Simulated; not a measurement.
# CuO2VCl2, a composed functional: a self-consistent calculation at fixed positions

Program: an electronic-structure code (development build), plane waves with its own PAW datasets. The cell is a crystal's, with a point defect. It was generated, and needn't be a real material.

## Input

Lengths are in Å, energies in eV and positions fractional. Keys for the starting density, mixing and convergence are left out.

```yaml
crystal:
  lattice:
    - [-0.003041, 3.607941, -0.001062]
    - [3.631017, -0.003041, -0.008117]
    - [1.829708, 1.804506, -6.927565]
  atoms:
    - { symbol: Cu, position: [0.032177, 0.002609, 0.010594], spin: 1.0 }
    - { symbol: O, position: [0.506683, 0.998768, 0.994362] }
    - { symbol: O, position: [0.995653, 0.492436, 0.996905] }
    - { symbol: V, position: [0.386502, 0.419427, 0.207259], spin: -2.0 }
    - { symbol: Cl, position: [0.194922, 0.175572, 0.634078] }
    - { symbol: Cl, position: [0.819217, 0.822697, 0.361457] }
kpoints:
  mp_grid: { grid: [3, 3, 2], shift: [0, 0, 0] }
magnetization:
  spin_polarized: true
scf:
  occupations: { method: fermi_dirac }
hamiltonian:
  pseudopotentials: { kind: paw }
  xc: { exchange: pbesol, correlation: pbesol, exx: { coeff: 0.084 } }
basis:
  ecutwfc: 420
```

## Result

The hybrid ran on the mesh above. Its free energy and density were then corrected to a 5×5×3 mesh, by adding the change that a PBEsol run showed between the two meshes.

- Free energy: -12725.5047 eV per cell, -2120.9174 eV per atom (its zero depends on the PAW datasets)
- Valence electrons: 58
- k-points at the start of the run: 10
- Spin: collinear
- Total spin moment of the cell: about -1.3 μB

Electrons near each atom are the smooth valence density's integral over a sphere (radii in Å: Cu 1.40, O 0.95, V 1.40, Cl 1.28). The spheres may overlap, only waves up to 11 Å⁻¹ are summed, and the values aren't ionic charges. The spin moments are the program's own, from other spheres that don't overlap.

| Atom | Electrons | Spin moment, μB |
|---|---|---|
| Cu 1 | 20.29 | 0.25 |
| O 2 | 5.67 | 0.20 |
| O 3 | 5.63 | 0.21 |
| V 4 | 11.65 | -1.81 |
| Cl 5 | 6.06 | 0.30 |
| Cl 6 | 6.20 | 0.05 |

Long-wave Fourier components of the smooth valence density, as its integral over the cell times exp(-iG·r), in electrons:

| h k l | d, Å | Re | Im |
|---|---|---|---|
| 0 0 1 | 6.923 | 24.1 | -12.0 |
| 0 1 1 | 3.516 | 12.2 | 5.14 |
| 0 1 0 | 3.508 | 11.1 | -4.76 |
| 1 0 1 | 3.492 | 11.0 | 1.07 |
| 1 0 0 | 3.491 | 11.3 | -8.78 |
| 0 0 2 | 3.462 | 15.7 | -6.42 |
| 0 1 2 | 2.860 | 11.8 | 4.42 |
| 0 1 -1 | 2.848 | 9.64 | -7.06 |
| 1 0 2 | 2.843 | 9.46 | 3.01 |
| 1 0 -1 | 2.842 | 11.2 | -8.22 |
| 1 -1 0 | 2.562 | 17.7 | -0.95 |
| 1 1 1 | 2.557 | 17.5 | -4.89 |
| 1 -1 -1 | 2.405 | 2.58 | 6.10 |
| 1 1 2 | 2.402 | 2.99 | -11.8 |

This state isn't known to be the ground state.
